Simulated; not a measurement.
# AsTe, PBE: a self-consistent calculation at fixed positions

Program: an electronic-structure code (development build), plane waves with its own PAW datasets. The cell is a known structure type with other elements put in, then strained and with its atoms displaced. It was generated, and needn't be a real material.

## Input

Lengths are in Å, energies in eV and positions fractional. Keys for the starting density, mixing and convergence are left out.

```yaml
crystal:
  lattice:
    - [4.474357, 2.641856, 3.782047]
    - [-4.372859, 2.552275, 3.723309]
    - [-0.026831, -5.077194, 3.673012]
  atoms:
    - { symbol: As, position: [0.276787, 0.277647, 0.23744] }
    - { symbol: Te, position: [0.784784, 0.747631, 0.758666] }
kpoints:
  mp_grid: { grid: [3, 3, 3], shift: [0.5, 0.0, 0.0] }
magnetization:
  spin_polarized: false
scf:
  occupations: { method: fermi_dirac }
  lower_state_search: "off"
hamiltonian:
  pseudopotentials: { kind: paw }
  xc: pbe
basis:
  ecutwfc: 420
```

## Result

- Free energy: -11829.5017 eV per cell, -5914.7508 eV per atom (its zero depends on the PAW datasets)
- Energy extrapolated to zero smearing: -11829.2254 eV per cell
- Valence electrons: 31
- k-points at the start of the run: 14
- Spin: not polarised

Electrons near each atom are the smooth valence density's integral over a sphere (radii in Å: As 1.40, Te 1.40). The spheres may overlap, only waves up to 11 Å⁻¹ are summed, and the values aren't ionic charges.

| Atom | Electrons |
|---|---|
| As 1 | 13.36 |
| Te 2 | 13.81 |

Long-wave Fourier components of the smooth valence density, as its integral over the cell times exp(-iG·r), in electrons:

| h k l | d, Å | Re | Im |
|---|---|---|---|
| 1 0 0 | 6.423 | 0.79 | 0.42 |
| 0 1 0 | 6.280 | -2.52 | 0.74 |
| 0 0 1 | 6.265 | 1.81 | 0.56 |
| 1 1 0 | 4.562 | -23.5 | 6.56 |
| 1 0 1 | 4.503 | -23.8 | 4.37 |
| 0 1 1 | 4.483 | -24.2 | 1.62 |
| 1 0 -1 | 4.467 | 23.7 | -4.93 |
| 1 -1 0 | 4.423 | 23.8 | -2.73 |
| 0 1 -1 | 4.390 | 23.6 | -2.16 |
| 1 1 1 | 3.725 | 0.11 | 0.21 |
| 1 1 -1 | 3.651 | -2.92 | 0.58 |
| 1 -1 -1 | 3.629 | -1.10 | 0.42 |
| 1 -1 1 | 3.598 | 3.96 | -0.69 |
| 2 0 0 | 3.212 | -18.7 | 7.59 |

This state isn't known to be the ground state.
